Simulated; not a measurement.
# Gd3Pd3Cd3, PBE: a self-consistent calculation at fixed positions

Program: an electronic-structure code (development build), plane waves with its own PAW datasets. The cell is strained, with displaced atoms. It was generated, and needn't be a real material.

## Input

Lengths are in Å, energies in eV and positions fractional. Keys for the starting density, mixing and convergence are left out.

```yaml
crystal:
  lattice:
    - [3.818617, 6.636446, -0.017818]
    - [-3.79072, 6.62034, 0.033687]
    - [-0.026613, 0.004734, 3.972946]
  atoms:
    - { symbol: Gd, position: [0.579653, 0.415491, 0.998578] }
    - { symbol: Gd, position: [0.407882, 0.993234, 0.023016] }
    - { symbol: Gd, position: [0.006177, 0.574683, 0.981863] }
    - { symbol: Pd, position: [0.006285, 0.998137, 0.029474] }
    - { symbol: Pd, position: [0.665193, 0.666109, 0.465387] }
    - { symbol: Pd, position: [0.330126, 0.331454, 0.472892] }
    - { symbol: Cd, position: [0.231303, 0.766129, 0.511864] }
    - { symbol: Cd, position: [0.744216, 0.994407, 0.524781] }
    - { symbol: Cd, position: [0.992039, 0.244231, 0.501166] }
kpoints:
  mp_grid: { grid: [3, 3, 5], shift: [0.0, 0.5, 0.5] }
magnetization:
  spin_polarized: false
scf:
  occupations: { method: fermi_dirac }
  lower_state_search: "off"
hamiltonian:
  pseudopotentials: { kind: paw }
  xc: pbe
basis:
  ecutwfc: 420
```

## Result

- Free energy: -73663.3976 eV per cell, -8184.8220 eV per atom (its zero depends on the PAW datasets)
- Energy extrapolated to zero smearing: -73662.0686 eV per cell
- Valence electrons: 168
- k-points at the start of the run: 23
- Spin: not polarised

Electrons near each atom are the smooth valence density's integral over a sphere (radii in Å: Gd 1.40, Pd 1.40, Cd 1.40). The spheres may overlap, only waves up to 11 Å⁻¹ are summed, and the values aren't ionic charges.

| Atom | Electrons |
|---|---|
| Gd 1 | 15.82 |
| Gd 2 | 15.85 |
| Gd 3 | 15.83 |
| Pd 4 | 17.41 |
| Pd 5 | 17.31 |
| Pd 6 | 17.31 |
| Cd 7 | 18.89 |
| Cd 8 | 18.82 |
| Cd 9 | 18.87 |

Long-wave Fourier components of the smooth valence density, as its integral over the cell times exp(-iG·r), in electrons:

| h k l | d, Å | Re | Im |
|---|---|---|---|
| 1 1 0 | 6.628 | 7.41 | -1.54 |
| 1 0 0 | 6.611 | 8.57 | -1.54 |
| 0 1 0 | 6.587 | 8.96 | 0.45 |
| 0 0 1 | 3.973 | -22.3 | -4.54 |
| 2 1 0 | 3.828 | 12.5 | -8.35 |
| 1 2 0 | 3.814 | 11.9 | 4.71 |
| 1 -1 0 | 3.804 | 9.95 | 4.69 |
| 0 1 1 | 3.421 | -1.11 | -0.71 |
| 1 0 -1 | 3.421 | 2.77 | -4.96 |
| 1 1 1 | 3.411 | -1.61 | 0.42 |
| 1 1 -1 | 3.404 | 7.23 | -2.36 |
| 1 0 1 | 3.389 | -0.67 | 0.81 |
| 0 1 -1 | 3.383 | 0.88 | 0.24 |
| 2 2 0 | 3.314 | 7.49 | -3.50 |

This state isn't known to be the ground state.
